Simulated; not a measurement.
# Cl6Ge2, PBE: a self-consistent calculation at fixed positions

Program: an electronic-structure code (development build), plane waves with its own PAW datasets. The cell is a slab in vacuum. It was generated, and needn't be a real material.

## Input

Lengths are in Å, energies in eV and positions fractional. Keys for the starting density, mixing and convergence are left out.

```yaml
crystal:
  lattice:
    - [7.021104, 0.0, 0.0]
    - [-3.416242, 6.137019, 0.0]
    - [0.0, 0.0, 14.096308]
  atoms:
    - { symbol: Cl, position: [0.906459, 0.104954, 0.101553] }
    - { symbol: Cl, position: [0.668614, 0.272906, 0.308996] }
    - { symbol: Cl, position: [0.851439, 0.828383, 0.317882] }
    - { symbol: Cl, position: [0.770726, 0.490558, 0.071624] }
    - { symbol: Cl, position: [0.337768, 0.493232, 0.269715] }
    - { symbol: Cl, position: [0.337365, 0.928509, 0.115453] }
    - { symbol: Ge, position: [0.600668, 0.550041, 0.327223] }
    - { symbol: Ge, position: [0.053636, 0.845874, 0.048456] }
kpoints:
  mp_grid: { grid: [3, 3, 1], shift: [0.0, 0.0, 0.0] }
magnetization:
  spin_polarized: false
scf:
  occupations: { method: methfessel_paxton, width: 0.2557 }
  lower_state_search: "off"
hamiltonian:
  pseudopotentials: { kind: paw }
  xc: pbe
basis:
  ecutwfc: 420
```

## Result

- Free energy: -15069.1154 eV per cell, -1883.6394 eV per atom (its zero depends on the PAW datasets)
- Energy extrapolated to zero smearing: -15069.0956 eV per cell
- Valence electrons: 70
- k-points at the start of the run: 5
- Spin: not polarised

Electrons near each atom are the smooth valence density's integral over a sphere (radii in Å: Cl 1.28, Ge 1.40). The spheres may overlap, only waves up to 11 Å⁻¹ are summed, and the values aren't ionic charges.

| Atom | Electrons |
|---|---|
| Cl 1 | 6.08 |
| Cl 2 | 6.15 |
| Cl 3 | 6.44 |
| Cl 4 | 6.14 |
| Cl 5 | 6.46 |
| Cl 6 | 6.32 |
| Ge 7 | 14.08 |
| Ge 8 | 12.96 |

Long-wave Fourier components of the smooth valence density, as its integral over the cell times exp(-iG·r), in electrons:

| h k l | d, Å | Re | Im |
|---|---|---|---|
| 0 0 1 | 14.096 | 17.4 | -46.8 |
| 0 0 2 | 7.048 | -4.77 | -3.55 |
| 0 1 0 | 6.137 | -4.56 | 11.5 |
| 1 0 0 | 6.135 | 1.92 | 12.4 |
| 1 -1 0 | 6.054 | 15.1 | -18.7 |
| 0 1 1 | 5.627 | 18.8 | 14.9 |
| 0 1 -1 | 5.627 | 9.48 | -1.95 |
| 1 0 1 | 5.625 | 28.1 | 0.36 |
| 1 0 -1 | 5.625 | 7.47 | -12.6 |
| 1 -1 1 | 5.563 | -13.8 | -23.8 |
| 1 -1 -1 | 5.563 | 1.07 | 1.28 |
| 0 0 3 | 4.699 | 26.6 | -13.7 |
| 0 1 2 | 4.628 | 15.5 | -11.4 |
| 0 1 -2 | 4.628 | 12.4 | 23.1 |

This state isn't known to be the ground state.
